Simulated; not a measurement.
# Ni2SnV, LDA +U with spin-orbit coupling: a self-consistent calculation at fixed positions

Program: an electronic-structure code (development build), plane waves with its own PAW datasets. The cell is strained, with displaced atoms. It was generated, and needn't be a real material.

## Input

Lengths are in Å, energies in eV and positions fractional. Keys for the starting density, mixing and convergence are left out.

```yaml
crystal:
  lattice:
    - [0.051526, 2.888015, 2.964617]
    - [3.050388, 0.028822, 2.987321]
    - [3.091096, 2.951425, -0.011885]
  atoms:
    - { symbol: Ni, position: [0.236419, 0.256039, 0.217927] }
    - { symbol: Ni, position: [0.76636, 0.721774, 0.796327] }
    - { symbol: Sn, position: [0.986773, 0.06105, 0.963259] }
    - { symbol: V, position: [0.495277, 0.470735, 0.496733] }
kpoints:
  mp_grid: { grid: [5, 5, 5], shift: [0.5, 0.5, 0.5] }
magnetization:
  noncollinear: true
  spin_orbit: true
scf:
  occupations: { method: fermi_dirac }
hamiltonian:
  pseudopotentials: { kind: paw_fr }
  xc: lda
  hubbard:
    projectors: all-electron-ortho-atomic
    sites: [{ species: V, l: d, u_eff: 3.46 }]
basis:
  ecutwfc: 420
```

## Result

- Free energy: -20285.7681 eV per cell, -5071.4420 eV per atom (its zero depends on the PAW datasets)
- Energy extrapolated to zero smearing: -20285.7283 eV per cell
- Valence electrons: 63
- k-points at the start of the run: 63
- Spin: spinor wavefunctions, with every site's spin moment under 0.01 μB

Electrons near each atom are the smooth valence density's integral over a sphere (radii in Å: Ni 1.38, Sn 1.40, V 1.40). The spheres may overlap, only waves up to 11 Å⁻¹ are summed, and the values aren't ionic charges.

| Atom | Electrons |
|---|---|
| Ni 1 | 18.07 |
| Ni 2 | 18.16 |
| Sn 3 | 12.81 |
| V 4 | 12.35 |

Eigenvalues of the Hubbard occupation matrices (spin and orbital together):

- V 4 3d: 0.14 0.14 0.17 0.17 0.46 0.46 0.52 0.52 0.71 0.71

Long-wave Fourier components of the smooth valence density, as the integral over the cell of the density times exp(-iG·r), in electrons:

| h k l | d, Å | Re | Im |
|---|---|---|---|
| 0 0 1 | 3.481 | 6.87 | 1.61 |
| 1 1 1 | 3.462 | -6.50 | -2.88 |
| 0 1 0 | 3.418 | -3.64 | -5.30 |
| 1 0 0 | 3.383 | 2.66 | 0.46 |
| 0 1 1 | 3.044 | -10.8 | -0.22 |
| 1 1 0 | 2.982 | -11.3 | -2.31 |
| 1 0 1 | 2.904 | -9.66 | 4.24 |
| 1 1 2 | 2.135 | 31.1 | 1.89 |
| 1 2 1 | 2.134 | 32.4 | 1.91 |
| 1 0 -1 | 2.126 | 33.4 | 0.01 |
| 0 1 -1 | 2.093 | 30.6 | 0.14 |
| 1 -1 0 | 2.069 | 31.7 | -0.13 |
| 2 1 1 | 2.068 | 31.5 | 1.76 |
| 0 1 2 | 1.840 | -7.66 | -0.65 |

A later search on this cell and these settings reached a state 122 meV per atom lower, so the state above isn't the ground state.
